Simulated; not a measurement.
# W2Sr4O12Co2, a composed functional: a self-consistent calculation at fixed positions

Program: an electronic-structure code (development build), plane waves with its own PAW datasets. The cell is disordered. It was generated, and needn't be a real material.

## Input

Lengths are in Å, energies in eV and positions fractional. Keys for the starting density, mixing and convergence are left out.

```yaml
crystal:
  lattice:
    - [7.432872, -2.006102, 0.697564]
    - [0.132916, 5.491796, 1.338704]
    - [-0.556695, -1.240617, 6.434691]
  atoms:
    - { symbol: W, position: [0.887629, 0.715284, 0.645506] }
    - { symbol: W, position: [0.206542, 0.050315, 0.712132] }
    - { symbol: Sr, position: [0.507748, 0.775876, 0.780928] }
    - { symbol: Sr, position: [0.876905, 0.009797, 0.006356] }
    - { symbol: Sr, position: [0.807014, 0.382673, 0.319272] }
    - { symbol: Sr, position: [0.443805, 0.213253, 0.073634] }
    - { symbol: O, position: [0.762294, 0.810001, 0.349527] }
    - { symbol: O, position: [0.114831, 0.766349, 0.98433] }
    - { symbol: O, position: [0.216885, 0.828002, 0.221663] }
    - { symbol: O, position: [0.852978, 0.445501, 0.928846] }
    - { symbol: O, position: [0.691095, 0.586202, 0.021544] }
    - { symbol: O, position: [0.688225, 0.31802, 0.767859] }
    - { symbol: O, position: [0.165527, 0.750158, 0.477001] }
    - { symbol: O, position: [0.872843, 0.12151, 0.623726] }
    - { symbol: O, position: [0.2374, 0.422608, 0.535445] }
    - { symbol: O, position: [0.022022, 0.38998, 0.621449] }
    - { symbol: O, position: [0.380929, 0.52841, 0.328384] }
    - { symbol: O, position: [0.409856, 0.94032, 0.418082] }
    - { symbol: Co, position: [0.490424, 0.350761, 0.559636] }
    - { symbol: Co, position: [0.164098, 0.465762, 0.145793] }
kpoints:
  mp_grid: { grid: [3, 3, 3], shift: [0.5, 0.0, 0.0] }
magnetization:
  spin_polarized: false
scf:
  occupations: { method: fermi_dirac, width: 0.0732 }
  lower_state_search: "off"
hamiltonian:
  pseudopotentials: { kind: paw }
  xc: { exchange: pbe, correlation: pbe }
basis:
  ecutwfc: 420
```

## Result

- Free energy: -51976.1614 eV per cell, -2598.8081 eV per atom (its zero depends on the PAW datasets)
- Energy extrapolated to zero smearing: -51975.9852 eV per cell
- Valence electrons: 174
- k-points at the start of the run: 14
- Spin: not polarised

Electrons near each atom are the smooth valence density's integral over a sphere (radii in Å: W 1.40, Sr 1.40, O 0.95, Co 1.39). The spheres may overlap, only waves up to 11 Å⁻¹ are summed, and the values aren't ionic charges.

| Atom | Electrons |
|---|---|
| W 1 | 12.11 |
| W 2 | 12.09 |
| Sr 3 | 8.11 |
| Sr 4 | 8.24 |
| Sr 5 | 8.21 |
| Sr 6 | 8.17 |
| O 7 | 5.48 |
| O 8 | 5.49 |
| O 9 | 5.42 |
| O 10 | 5.49 |
| O 11 | 5.54 |
| O 12 | 5.50 |
| O 13 | 5.42 |
| O 14 | 5.48 |
| O 15 | 5.49 |
| O 16 | 5.47 |
| O 17 | 5.47 |
| O 18 | 5.37 |
| Co 19 | 16.58 |
| Co 20 | 16.41 |

Long-wave Fourier components of the smooth valence density, as its integral over the cell times exp(-iG·r), in electrons:

| h k l | d, Å | Re | Im |
|---|---|---|---|
| 1 0 0 | 7.544 | 6.63 | -9.90 |
| 0 0 1 | 6.555 | -13.8 | 9.09 |
| 0 1 0 | 5.521 | -23.1 | -3.54 |
| 1 0 1 | 5.121 | -2.46 | 6.05 |
| 1 -1 0 | 4.985 | 0.51 | -15.4 |
| 1 0 -1 | 4.792 | 24.1 | 3.00 |
| 0 1 1 | 4.352 | 7.67 | 18.0 |
| 0 1 -1 | 4.104 | -4.29 | -8.66 |
| 1 1 0 | 4.065 | 2.52 | 13.2 |
| 1 -1 -1 | 3.986 | -23.1 | -5.54 |
| 1 -1 1 | 3.950 | 9.39 | 16.9 |
| 2 0 0 | 3.772 | -10.3 | 6.53 |
| 1 1 1 | 3.585 | 9.46 | -2.70 |
| 2 -1 0 | 3.475 | -5.68 | 21.6 |

This state isn't known to be the ground state.
